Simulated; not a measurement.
# Sn2Mo6, a composed functional: a self-consistent calculation at fixed positions

Program: an electronic-structure code (development build), plane waves with its own PAW datasets. The cell is a known structure type with other elements put in, at an estimated volume. It was generated, and needn't be a real material.

## Input

Lengths are in Å, energies in eV and positions fractional. Keys for the starting density, mixing and convergence are left out.

```yaml
crystal:
  lattice:
    - [5.152845, 0.0, 0.0]
    - [0.0, 5.152845, 0.0]
    - [0.0, 0.0, 5.152845]
  atoms:
    - { symbol: Sn, position: [0.0, 0.0, 0.0] }
    - { symbol: Sn, position: [0.5, 0.5, 0.5] }
    - { symbol: Mo, position: [0.25, 0.0, 0.5] }
    - { symbol: Mo, position: [0.5, 0.75, 0.0] }
    - { symbol: Mo, position: [0.75, 0.0, 0.5] }
    - { symbol: Mo, position: [0.5, 0.25, 0.0] }
    - { symbol: Mo, position: [0.0, 0.5, 0.75] }
    - { symbol: Mo, position: [0.0, 0.5, 0.25] }
kpoints:
  mp_grid: { grid: [4, 4, 4], shift: [0.5, 0.5, 0.5] }
magnetization:
  spin_polarized: false
scf:
  occupations: { method: fermi_dirac }
  lower_state_search: "off"
hamiltonian:
  pseudopotentials: { kind: paw }
  xc: { exchange: slater, correlation: lda }
basis:
  ecutwfc: 420
```

## Result

- Free energy: -40815.7819 eV per cell, -5101.9727 eV per atom (its zero depends on the PAW datasets)
- Energy extrapolated to zero smearing: -40815.7156 eV per cell
- Valence electrons: 112
- k-points at the start of the run: 4
- Spin: not polarised

Electrons near each atom are the smooth valence density's integral over a sphere (radii in Å: Sn 1.40, Mo 1.40). The spheres may overlap, only waves up to 11 Å⁻¹ are summed, and the values aren't ionic charges.

| Atom | Electrons |
|---|---|
| Sn 1 | 12.67 |
| Sn 2 | 12.67 |
| Mo 3 | 12.72 |
| Mo 4 | 12.72 |
| Mo 5 | 12.72 |
| Mo 6 | 12.72 |
| Mo 7 | 12.72 |
| Mo 8 | 12.72 |

Long-wave Fourier components of the smooth valence density, as its integral over the cell times exp(-iG·r), in electrons:

| h k l | d, Å | Re | Im |
|---|---|---|---|
| 0 1 1 | 3.644 | 0.53 | 0.00 |
| 0 1 -1 | 3.644 | 0.53 | 0.00 |
| 1 0 1 | 3.644 | 0.53 | 0.00 |
| 1 0 -1 | 3.644 | 0.53 | 0.00 |
| 1 1 0 | 3.644 | 0.53 | 0.00 |
| 1 -1 0 | 3.644 | 0.53 | 0.00 |
| 0 0 2 | 2.576 | 27.1 | 0.00 |
| 0 2 0 | 2.576 | 27.1 | 0.00 |
| 2 0 0 | 2.576 | 27.1 | 0.00 |
| 0 1 2 | 2.304 | 21.9 | 0.00 |
| 0 1 -2 | 2.304 | 21.9 | 0.00 |
| 0 2 1 | 2.304 | -21.9 | 0.00 |
| 0 2 -1 | 2.304 | -21.9 | 0.00 |
| 1 0 2 | 2.304 | -21.9 | 0.00 |

This state isn't known to be the ground state.
